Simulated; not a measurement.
# Fe2Al2, PBE: a self-consistent calculation at fixed positions

Program: an electronic-structure code (development build), plane waves with its own PAW datasets. The cell is disordered. It was generated, and needn't be a real material.

## Input

Lengths are in Å, energies in eV and positions fractional. Keys for the starting density, mixing and convergence are left out.

```yaml
crystal:
  lattice:
    - [4.056749, -0.188712, 0.499553]
    - [0.095541, 3.887906, -0.233941]
    - [0.223906, -0.93047, 3.619526]
  atoms:
    - { symbol: Fe, position: [0.615527, 0.170738, 0.934817] }
    - { symbol: Fe, position: [0.181201, 0.053528, 0.517106] }
    - { symbol: Al, position: [0.969136, 0.687683, 0.959686] }
    - { symbol: Al, position: [0.540051, 0.568019, 0.571066] }
kpoints:
  mp_grid: { grid: [5, 5, 5], shift: [0.5, 0.0, 0.5] }
magnetization:
  spin_polarized: false
scf:
  occupations: { method: fermi_dirac }
  lower_state_search: "off"
hamiltonian:
  pseudopotentials: { kind: paw }
  xc: pbe
basis:
  ecutwfc: 420
```

## Result

- Free energy: -10034.3625 eV per cell, -2508.5906 eV per atom (its zero depends on the PAW datasets)
- Energy extrapolated to zero smearing: -10034.2645 eV per cell
- Valence electrons: 38
- k-points at the start of the run: 63
- Spin: not polarised

Electrons near each atom are the smooth valence density's integral over a sphere (radii in Å: Fe 1.40, Al 1.40). The spheres may overlap, only waves up to 11 Å⁻¹ are summed, and the values aren't ionic charges.

| Atom | Electrons |
|---|---|
| Fe 1 | 16.00 |
| Fe 2 | 15.82 |
| Al 3 | 2.53 |
| Al 4 | 2.66 |

Long-wave Fourier components of the smooth valence density, as its integral over the cell times exp(-iG·r), in electrons:

| h k l | d, Å | Re | Im |
|---|---|---|---|
| 1 0 0 | 4.016 | -4.32 | -2.65 |
| 0 1 0 | 3.709 | 16.8 | -14.0 |
| 0 0 1 | 3.502 | -0.89 | 6.97 |
| 0 1 -1 | 3.053 | -9.77 | -8.37 |
| 1 0 1 | 2.928 | -13.5 | 14.2 |
| 1 1 0 | 2.767 | 3.61 | -0.16 |
| 1 -1 0 | 2.684 | -2.40 | -11.5 |
| 1 -1 1 | 2.612 | -14.2 | 0.94 |
| 1 0 -1 | 2.422 | -9.01 | 17.6 |
| 1 1 -1 | 2.282 | 3.69 | 16.7 |
| 0 1 1 | 2.230 | -1.09 | -1.66 |
| 1 1 1 | 2.075 | -1.31 | 16.9 |
| 2 0 0 | 2.008 | -4.72 | -14.8 |
| 2 0 1 | 1.904 | 9.72 | -1.69 |

This state isn't known to be the ground state.
